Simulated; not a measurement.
# SiCd4As3, PBE: a self-consistent calculation at fixed positions

Program: an electronic-structure code (development build), plane waves with its own PAW datasets. The cell is a known structure type with other elements put in, then strained and with its atoms displaced. It was generated, and needn't be a real material.

## Input

Lengths are in Å, energies in eV and positions fractional. Keys for the starting density, mixing and convergence are left out.

```yaml
crystal:
  lattice:
    - [4.114173, 0.135532, -0.121096]
    - [-1.939712, 3.407314, 0.201271]
    - [-2.351207, 1.537758, 12.137722]
  atoms:
    - { symbol: Si, position: [0.501781, 0.554937, 0.518135] }
    - { symbol: Cd, position: [0.077329, 0.896872, 0.264143] }
    - { symbol: Cd, position: [0.818569, 0.985988, 0.754012] }
    - { symbol: Cd, position: [0.295081, 0.696757, 0.915422] }
    - { symbol: Cd, position: [0.689861, 0.287616, 0.08722] }
    - { symbol: As, position: [0.204299, 0.819165, 0.676867] }
    - { symbol: As, position: [0.797807, 0.146372, 0.320664] }
    - { symbol: As, position: [0.042919, 0.028419, 0.998775] }
kpoints:
  mp_grid: { grid: [5, 5, 2], shift: [0.5, 0.5, 0.0] }
magnetization:
  spin_polarized: false
scf:
  occupations: { method: fermi_dirac }
  lower_state_search: "off"
hamiltonian:
  pseudopotentials: { kind: paw }
  xc: pbe
basis:
  ecutwfc: 420
```

## Result

- Free energy: -48216.6020 eV per cell, -6027.0753 eV per atom (its zero depends on the PAW datasets)
- Energy extrapolated to zero smearing: -48216.5578 eV per cell
- Valence electrons: 129
- k-points at the start of the run: 26
- Spin: not polarised

Electrons near each atom are the smooth valence density's integral over a sphere (radii in Å: Si 1.40, Cd 1.40, As 1.40). The spheres may overlap, only waves up to 11 Å⁻¹ are summed, and the values aren't ionic charges.

| Atom | Electrons |
|---|---|
| Si 1 | 2.62 |
| Cd 2 | 19.18 |
| Cd 3 | 19.03 |
| Cd 4 | 19.05 |
| Cd 5 | 18.95 |
| As 6 | 14.23 |
| As 7 | 14.46 |
| As 8 | 14.51 |

Long-wave Fourier components of the smooth valence density, as its integral over the cell times exp(-iG·r), in electrons:

| h k l | d, Å | Re | Im |
|---|---|---|---|
| 0 0 1 | 11.985 | 30.2 | 0.21 |
| 0 0 2 | 5.993 | -19.0 | 3.10 |
| 0 0 3 | 3.995 | 34.5 | 0.98 |
| 1 0 0 | 3.619 | 25.6 | 3.13 |
| 1 0 -1 | 3.578 | -13.2 | 3.99 |
| 0 1 1 | 3.451 | -24.3 | -3.67 |
| 1 -1 -1 | 3.439 | 15.3 | -0.32 |
| 0 1 0 | 3.419 | 38.6 | 9.33 |
| 1 0 1 | 3.362 | 12.9 | -8.46 |
| 1 -1 0 | 3.310 | -12.6 | 0.57 |
| 1 -1 -2 | 3.302 | 21.7 | -4.32 |
| 1 0 -2 | 3.265 | -25.5 | -14.2 |
| 0 1 2 | 3.222 | -37.3 | -7.95 |
| 0 1 -1 | 3.146 | 21.8 | -4.12 |

This state isn't known to be the ground state.
